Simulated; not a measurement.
# NaBi, PBE: a self-consistent calculation at fixed positions

Program: an electronic-structure code (development build), plane waves with its own PAW datasets. The cell is a known structure type with other elements put in, then strained and with its atoms displaced. It was generated, and needn't be a real material.

## Input

Lengths are in Å, energies in eV and positions fractional. Keys for the starting density, mixing and convergence are left out.

```yaml
crystal:
  lattice:
    - [3.684739, 0.000985, -0.002091]
    - [0.000985, 3.691947, -0.000317]
    - [-0.002091, -0.000317, 3.687936]
  atoms:
    - { symbol: Na, position: [0.467608, 0.483106, 0.538358] }
    - { symbol: Bi, position: [0.024816, 0.004087, 0.992973] }
kpoints:
  mp_grid: { grid: [5, 5, 5], shift: [0.0, 0.5, 0.5] }
magnetization:
  spin_polarized: false
scf:
  occupations: { method: fermi_dirac, width: 0.121 }
  lower_state_search: "off"
hamiltonian:
  pseudopotentials: { kind: paw }
  xc: pbe
basis:
  ecutwfc: 420
```

## Result

- Free energy: -13883.2816 eV per cell, -6941.6408 eV per atom (its zero depends on the PAW datasets)
- Energy extrapolated to zero smearing: -13883.2638 eV per cell
- Valence electrons: 24
- k-points at the start of the run: 63
- Spin: not polarised

Electrons near each atom are the smooth valence density's integral over a sphere (radii in Å: Na 1.40, Bi 1.40). The spheres may overlap, only waves up to 11 Å⁻¹ are summed, and the values aren't ionic charges.

| Atom | Electrons |
|---|---|
| Na 1 | 8.40 |
| Bi 2 | 12.86 |

Long-wave Fourier components of the smooth valence density, as its integral over the cell times exp(-iG·r), in electrons:

| h k l | d, Å | Re | Im |
|---|---|---|---|
| 0 1 0 | 3.692 | 2.49 | -1.01 |
| 0 0 1 | 3.688 | 2.64 | 2.14 |
| 1 0 0 | 3.685 | 2.41 | -2.94 |
| 0 1 -1 | 2.609 | 12.5 | 1.66 |
| 0 1 1 | 2.609 | 12.8 | -0.71 |
| 1 1 0 | 2.609 | 12.4 | 0.70 |
| 1 0 -1 | 2.608 | 12.1 | 1.37 |
| 1 -1 0 | 2.607 | 12.8 | -0.25 |
| 1 0 1 | 2.605 | 12.8 | -0.97 |
| 1 1 -1 | 2.131 | -0.02 | -4.00 |
| 1 -1 -1 | 2.130 | -0.48 | -2.69 |
| 1 1 1 | 2.129 | -0.75 | -1.05 |
| 1 -1 1 | 2.128 | -0.68 | 0.38 |
| 0 2 0 | 1.846 | 8.62 | 0.85 |

This state isn't known to be the ground state.
